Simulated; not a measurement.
# Na2Sb2O6, a composed functional: a self-consistent calculation at fixed positions

Program: an electronic-structure code (development build), plane waves with its own PAW datasets. The cell is strained, with displaced atoms. It was generated, and needn't be a real material.

## Input

Lengths are in Å, energies in eV and positions fractional. Keys for the starting density, mixing and convergence are left out.

```yaml
crystal:
  lattice:
    - [2.788784, 4.81551, 0.015739]
    - [-2.536814, 4.670035, 0.051548]
    - [-0.119863, -3.122926, 5.343391]
  atoms:
    - { symbol: Na, position: [0.648888, 0.612626, 0.917551] }
    - { symbol: Na, position: [0.373449, 0.345819, 0.096317] }
    - { symbol: Sb, position: [0.869722, 0.794131, 0.552732] }
    - { symbol: Sb, position: [0.168424, 0.154879, 0.542134] }
    - { symbol: O, position: [0.773873, 0.053534, 0.287555] }
    - { symbol: O, position: [0.450647, 0.802663, 0.310205] }
    - { symbol: O, position: [0.0527, 0.413102, 0.31594] }
    - { symbol: O, position: [0.200969, 0.946084, 0.728217] }
    - { symbol: O, position: [0.516291, 0.211421, 0.721118] }
    - { symbol: O, position: [0.910593, 0.559661, 0.684642] }
kpoints:
  mp_grid: { grid: [4, 4, 4], shift: [0.5, 0.0, 0.5] }
magnetization:
  spin_polarized: false
scf:
  occupations: { method: fermi_dirac }
  lower_state_search: "off"
hamiltonian:
  pseudopotentials: { kind: paw }
  xc: { exchange: { rpbe: 0.31, slater: 0.69 }, correlation: lyp }
basis:
  ecutwfc: 420
```

## Result

- Free energy: -18940.2535 eV per cell, -1894.0253 eV per atom (its zero depends on the PAW datasets)
- Energy extrapolated to zero smearing: -18940.2532 eV per cell
- Valence electrons: 84
- k-points at the start of the run: 32
- Spin: not polarised

Electrons near each atom are the smooth valence density's integral over a sphere (radii in Å: Na 1.40, Sb 1.40, O 0.95). The spheres may overlap, only waves up to 11 Å⁻¹ are summed, and the values aren't ionic charges.

| Atom | Electrons |
|---|---|
| Na 1 | 8.39 |
| Na 2 | 8.47 |
| Sb 3 | 14.33 |
| Sb 4 | 14.22 |
| O 5 | 5.51 |
| O 6 | 5.59 |
| O 7 | 5.69 |
| O 8 | 5.79 |
| O 9 | 5.72 |
| O 10 | 6.06 |

Long-wave Fourier components of the smooth valence density, as the integral over the cell of the density times exp(-iG·r), in electrons:

| h k l | d, Å | Re | Im |
|---|---|---|---|
| 0 0 1 | 5.365 | -19.2 | 6.58 |
| 1 0 0 | 4.549 | 4.72 | -0.64 |
| 1 1 -1 | 4.526 | 5.96 | 4.02 |
| 0 1 0 | 4.387 | 2.76 | -0.81 |
| 1 1 0 | 4.109 | -17.6 | -2.19 |
| 1 0 -1 | 4.099 | -19.1 | -2.32 |
| 0 1 -1 | 3.919 | -10.6 | -3.78 |
| 1 0 1 | 3.062 | -20.6 | 5.33 |
| 1 1 -2 | 3.045 | -20.0 | -7.61 |
| 0 1 1 | 3.039 | -18.0 | -0.93 |
| 2 1 -1 | 2.782 | 16.2 | 0.96 |
| 0 0 2 | 2.683 | -1.43 | -7.27 |
| 1 1 1 | 2.681 | 13.7 | -0.71 |
| 1 0 -2 | 2.671 | 12.0 | 5.17 |

This state isn't known to be the ground state.
